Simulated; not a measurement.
# BSc2C2HF2Na, r2SCAN: a self-consistent calculation at fixed positions

Program: an electronic-structure code (development build), plane waves with its own PAW datasets. The cell is a stack of two films. It was generated, and needn't be a real material.

## Input

Lengths are in Å, energies in eV and positions fractional. Keys for the starting density, mixing and convergence are left out.

```yaml
crystal:
  lattice:
    - [3.507072, -0.010906, -0.003885]
    - [0.840682, 5.470332, 0.002718]
    - [-0.007197, 0.004362, 6.486434]
  atoms:
    - { symbol: B, position: [0.624014, 0.869922, 0.25865] }
    - { symbol: Sc, position: [0.954532, 0.225766, 0.447031] }
    - { symbol: Sc, position: [0.318788, 0.504634, 0.100918] }
    - { symbol: C, position: [0.762601, 0.60976, 0.326624] }
    - { symbol: C, position: [0.499933, 0.105739, 0.195477] }
    - { symbol: H, position: [0.685807, 0.077228, 0.732881] }
    - { symbol: F, position: [0.657259, 0.874273, 0.669699] }
    - { symbol: F, position: [0.65948, 0.317748, 0.801518] }
    - { symbol: Na, position: [0.179514, 0.561482, 0.74773] }
kpoints:
  mp_grid: { grid: [5, 4, 3], shift: [0.0, 0.5, 0.5] }
magnetization:
  spin_polarized: false
scf:
  occupations: { method: fermi_dirac }
  lower_state_search: "off"
hamiltonian:
  pseudopotentials: { kind: paw }
  xc: r2scan
basis:
  ecutwfc: 500
```

## Result

- Free energy: -8064.3614 eV per cell, -896.0402 eV per atom (its zero depends on the PAW datasets)
- Energy extrapolated to zero smearing: -8064.3065 eV per cell
- Valence electrons: 57
- k-points at the start of the run: 30
- Spin: not polarised

Electrons near each atom are the smooth valence density's integral over a sphere (radii in Å: B 1.15, Sc 1.40, C 1.06, H 0.66, F 0.96, Na 1.40). The spheres may overlap, only waves up to 11 Å⁻¹ are summed, and the values aren't ionic charges.

| Atom | Electrons |
|---|---|
| B 1 | 3.68 |
| Sc 2 | 9.50 |
| Sc 3 | 9.63 |
| C 4 | 3.86 |
| C 5 | 3.97 |
| H 6 | 0.63 |
| F 7 | 6.71 |
| F 8 | 6.74 |
| Na 9 | 8.55 |

Long-wave Fourier components of the smooth valence density, as its integral over the cell times exp(-iG·r), in electrons:

| h k l | d, Å | Re | Im |
|---|---|---|---|
| 0 0 1 | 6.486 | -3.22 | 2.94 |
| 0 1 0 | 5.473 | -10.7 | -5.46 |
| 0 1 1 | 4.186 | -10.4 | -0.24 |
| 0 1 -1 | 4.180 | -6.03 | 3.87 |
| 1 0 0 | 3.468 | -3.66 | 3.65 |
| 0 0 2 | 3.243 | -12.8 | -3.23 |
| 1 1 0 | 3.149 | 0.11 | 8.80 |
| 1 0 -1 | 3.061 | -5.75 | -8.18 |
| 1 0 1 | 3.055 | -10.9 | -8.36 |
| 1 1 -1 | 2.834 | 11.4 | 8.28 |
| 1 1 1 | 2.831 | -3.22 | 12.2 |
| 0 1 2 | 2.792 | 11.0 | -6.01 |
| 0 1 -2 | 2.788 | -4.66 | -4.98 |
| 1 -1 0 | 2.750 | -5.77 | 14.4 |

This state isn't known to be the ground state.
